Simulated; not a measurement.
# HSiGaCa, HSE06: a self-consistent calculation at fixed positions

Program: an electronic-structure code (development build), plane waves with its own PAW datasets. The cell is strained, with displaced atoms. It was generated, and needn't be a real material.

## Input

Lengths are in Å, energies in eV and positions fractional. Keys for the starting density, mixing and convergence are left out.

```yaml
crystal:
  lattice:
    - [3.942699, 0.098946, -0.074686]
    - [-1.88566, 3.303964, 0.115079]
    - [-0.086948, 0.104499, 4.737882]
  atoms:
    - { symbol: H, position: [0.755424, 0.375754, 0.949525] }
    - { symbol: Si, position: [0.293895, 0.629848, 0.444624] }
    - { symbol: Ga, position: [0.728202, 0.369722, 0.518247] }
    - { symbol: Ca, position: [0.985405, 0.956077, 0.997619] }
kpoints:
  mp_grid: { grid: [3, 3, 2], shift: [0, 0, 0] }
magnetization:
  spin_polarized: false
scf:
  occupations: { method: fermi_dirac, width: 0.0573 }
hamiltonian:
  pseudopotentials: { kind: paw }
  xc: hse06
basis:
  ecutwfc: 420
```

## Result

The hybrid ran on the mesh above. Its free energy and density were then corrected to a 5×5×4 mesh, by adding the change that a PBE run showed between the two meshes.

- Free energy: -6253.2336 eV per cell, -1563.3084 eV per atom (its zero depends on the PAW datasets)
- Valence electrons: 28
- k-points at the start of the run: 10
- Spin: not polarised

Electrons near each atom are the smooth valence density's integral over a sphere (radii in Å: H 0.66, Si 1.40, Ga 1.40, Ca 1.40). The spheres may overlap, only waves up to 11 Å⁻¹ are summed, and the values aren't ionic charges.

| Atom | Electrons |
|---|---|
| H 1 | 0.68 |
| Si 2 | 3.82 |
| Ga 3 | 12.54 |
| Ca 4 | 8.54 |

Long-wave Fourier components of the smooth valence density, as its integral over the cell times exp(-iG·r), in electrons:

| h k l | d, Å | Re | Im |
|---|---|---|---|
| 0 0 1 | 4.731 | -4.82 | 0.78 |
| 1 0 0 | 3.473 | 4.48 | 9.52 |
| 0 1 0 | 3.348 | -2.34 | -4.84 |
| 1 -1 0 | 3.319 | -1.49 | -7.84 |
| 1 0 -1 | 2.814 | 8.27 | -6.65 |
| 0 1 1 | 2.795 | 12.2 | 6.13 |
| 1 -1 -1 | 2.792 | 9.39 | 5.11 |
| 1 0 1 | 2.786 | 5.13 | -6.55 |
| 0 1 -1 | 2.675 | 9.61 | 7.13 |
| 1 -1 1 | 2.648 | 11.2 | 4.04 |
| 0 0 2 | 2.366 | 12.9 | -1.09 |
| 1 1 0 | 1.986 | 9.17 | -3.06 |
| 1 -1 -2 | 1.980 | -0.06 | -7.03 |
| 0 1 2 | 1.976 | -2.43 | -3.29 |

This state isn't known to be the ground state.
